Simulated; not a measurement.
# Rh3Sn3Tb3, r2SCAN: a self-consistent calculation at fixed positions

Program: an electronic-structure code (development build), plane waves with its own PAW datasets. The cell is a known structure type with other elements put in, then strained and with its atoms displaced. It was generated, and needn't be a real material.

## Input

Lengths are in Å, energies in eV and positions fractional. Keys for the starting density, mixing and convergence are left out.

```yaml
crystal:
  lattice:
    - [7.596732, 0.032328, 0.12677]
    - [-3.770369, 6.250244, -0.049406]
    - [0.065083, 0.008287, 3.946234]
  atoms:
    - { symbol: Rh, position: [0.674471, 0.331872, 0.521941], spin: 1.0 }
    - { symbol: Rh, position: [0.334844, 0.682615, 0.495266], spin: 1.0 }
    - { symbol: Sn, position: [0.26258, 0.010981, 0.48976] }
    - { symbol: Sn, position: [0.742699, 0.742198, 0.505356] }
    - { symbol: Sn, position: [0.992843, 0.261052, 0.480398] }
    - { symbol: Rh, position: [0.005843, 0.990594, 0.996887], spin: 1.0 }
    - { symbol: Tb, position: [0.587454, 0.003209, 0.011975], spin: 6.0 }
    - { symbol: Tb, position: [0.409449, 0.398303, 0.002067], spin: 6.0 }
    - { symbol: Tb, position: [0.992023, 0.581503, 0.993199], spin: 6.0 }
kpoints:
  mp_grid: { grid: [3, 3, 5], shift: [0.5, 0.5, 0.5] }
magnetization:
  spin_polarized: true
scf:
  occupations: { method: fermi_dirac }
hamiltonian:
  pseudopotentials: { kind: paw }
  xc: r2scan
basis:
  ecutwfc: 500
```

## Result

- Free energy: -67240.7102 eV per cell, -7471.1900 eV per atom (its zero depends on the PAW datasets)
- Energy extrapolated to zero smearing: -67240.5996 eV per cell
- Valence electrons: 150
- k-points at the start of the run: 23
- Spin: collinear
- Total spin moment of the cell: about 18.4 μB

Electrons near each atom are the smooth valence density's integral over a sphere (radii in Å: Rh 1.40, Sn 1.40, Tb 1.40). The spheres may overlap, only waves up to 11 Å⁻¹ are summed, and the values aren't ionic charges. The spin moments are the program's own, from other spheres that don't overlap.

| Atom | Electrons | Spin moment, μB |
|---|---|---|
| Rh 1 | 16.44 | -0.05 |
| Rh 2 | 16.35 | -0.04 |
| Sn 3 | 12.48 | 0.00 |
| Sn 4 | 12.41 | -0.01 |
| Sn 5 | 12.43 | -0.01 |
| Rh 6 | 16.42 | 0.00 |
| Tb 7 | 16.79 | 6.02 |
| Tb 8 | 16.75 | 6.03 |
| Tb 9 | 16.79 | 6.03 |

Long-wave Fourier components of the smooth valence density, as its integral over the cell times exp(-iG·r), in electrons:

| h k l | d, Å | Re | Im |
|---|---|---|---|
| 1 0 0 | 6.519 | -0.38 | 1.00 |
| 1 -1 0 | 6.470 | -3.17 | -3.50 |
| 0 1 0 | 6.266 | 0.97 | -1.36 |
| 0 0 1 | 3.945 | -1.53 | -0.50 |
| 2 -1 0 | 3.797 | 9.69 | -7.89 |
| 1 1 0 | 3.674 | 7.84 | 3.90 |
| 1 -2 0 | 3.647 | 12.3 | 5.48 |
| 1 0 1 | 3.422 | 4.56 | -0.63 |
| 1 -1 1 | 3.408 | 11.3 | -1.95 |
| 0 1 1 | 3.344 | 5.95 | -3.14 |
| 0 1 -1 | 3.332 | 6.14 | 1.30 |
| 1 0 -1 | 3.330 | 8.88 | -0.77 |
| 1 -1 -1 | 3.329 | 5.32 | -2.28 |
| 2 0 0 | 3.260 | 13.4 | 2.64 |

This state isn't known to be the ground state. An open f shell has many self-consistent states, and a run often ends in a higher one.
